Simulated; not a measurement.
# Cu4Al5, r2SCAN: a self-consistent calculation at fixed positions

Program: an electronic-structure code (development build), plane waves with its own PAW datasets. The cell is a crystal's, with a point defect. It was generated, and needn't be a real material.

## Input

Lengths are in Å, energies in eV and positions fractional. Keys for the starting density, mixing and convergence are left out.

```yaml
crystal:
  lattice:
    - [0.080244, 4.129458, -0.013137]
    - [4.931826, -1.979132, 3.509964]
    - [4.945269, 2.17244, -3.415091]
  atoms:
    - { symbol: Cu, position: [0.004714, 0.007384, 0.018947] }
    - { symbol: Cu, position: [0.022091, 0.281241, 0.238989] }
    - { symbol: Cu, position: [0.357841, 0.442359, 0.759703] }
    - { symbol: Cu, position: [0.664103, 0.546227, 0.233856] }
    - { symbol: Al, position: [0.005833, 0.501466, 0.515675] }
    - { symbol: Al, position: [0.685933, 0.845612, 0.447056] }
    - { symbol: Al, position: [0.297579, 0.154325, 0.550119] }
    - { symbol: Al, position: [0.400483, 0.785946, 0.986159] }
    - { symbol: Al, position: [0.598589, 0.222643, 0.011087] }
kpoints:
  mp_grid: { grid: [5, 3, 3], shift: [0.0, 0.5, 0.5] }
magnetization:
  spin_polarized: false
scf:
  occupations: { method: fermi_dirac, width: 0.0148 }
  lower_state_search: "off"
hamiltonian:
  pseudopotentials: { kind: paw }
  xc: r2scan
basis:
  ecutwfc: 500
```

## Result

- Free energy: -29227.5819 eV per cell, -3247.5091 eV per atom (its zero depends on the PAW datasets)
- Energy extrapolated to zero smearing: -29227.5802 eV per cell
- Valence electrons: 91
- k-points at the start of the run: 23
- Spin: not polarised

Electrons near each atom are the smooth valence density's integral over a sphere (radii in Å: Cu 1.40, Al 1.40). The spheres may overlap, only waves up to 11 Å⁻¹ are summed, and the values aren't ionic charges.

| Atom | Electrons |
|---|---|
| Cu 1 | 18.98 |
| Cu 2 | 18.87 |
| Cu 3 | 18.80 |
| Cu 4 | 18.76 |
| Al 5 | 2.23 |
| Al 6 | 2.12 |
| Al 7 | 2.04 |
| Al 8 | 2.01 |
| Al 9 | 2.26 |

Long-wave Fourier components of the smooth valence density, as its integral over the cell times exp(-iG·r), in electrons:

| h k l | d, Å | Re | Im |
|---|---|---|---|
| 0 1 0 | 5.714 | -18.1 | -19.2 |
| 0 0 1 | 5.610 | 19.7 | -19.2 |
| 0 1 1 | 4.935 | 9.33 | -0.40 |
| 1 0 1 | 3.862 | 38.1 | -19.4 |
| 1 -1 0 | 3.756 | 39.1 | 13.5 |
| 1 -1 1 | 3.554 | 13.7 | 1.49 |
| 1 0 0 | 3.533 | 12.1 | -1.42 |
| 0 1 -1 | 3.455 | 18.2 | -2.99 |
| 0 2 1 | 2.993 | 2.47 | 9.34 |
| 0 1 2 | 2.948 | 42.8 | 12.6 |
| 1 1 1 | 2.933 | -25.1 | 1.33 |
| 1 0 2 | 2.917 | 18.6 | -4.52 |
| 0 2 0 | 2.857 | 23.0 | 5.78 |
| 1 -2 0 | 2.852 | -25.0 | 1.19 |

This state isn't known to be the ground state.
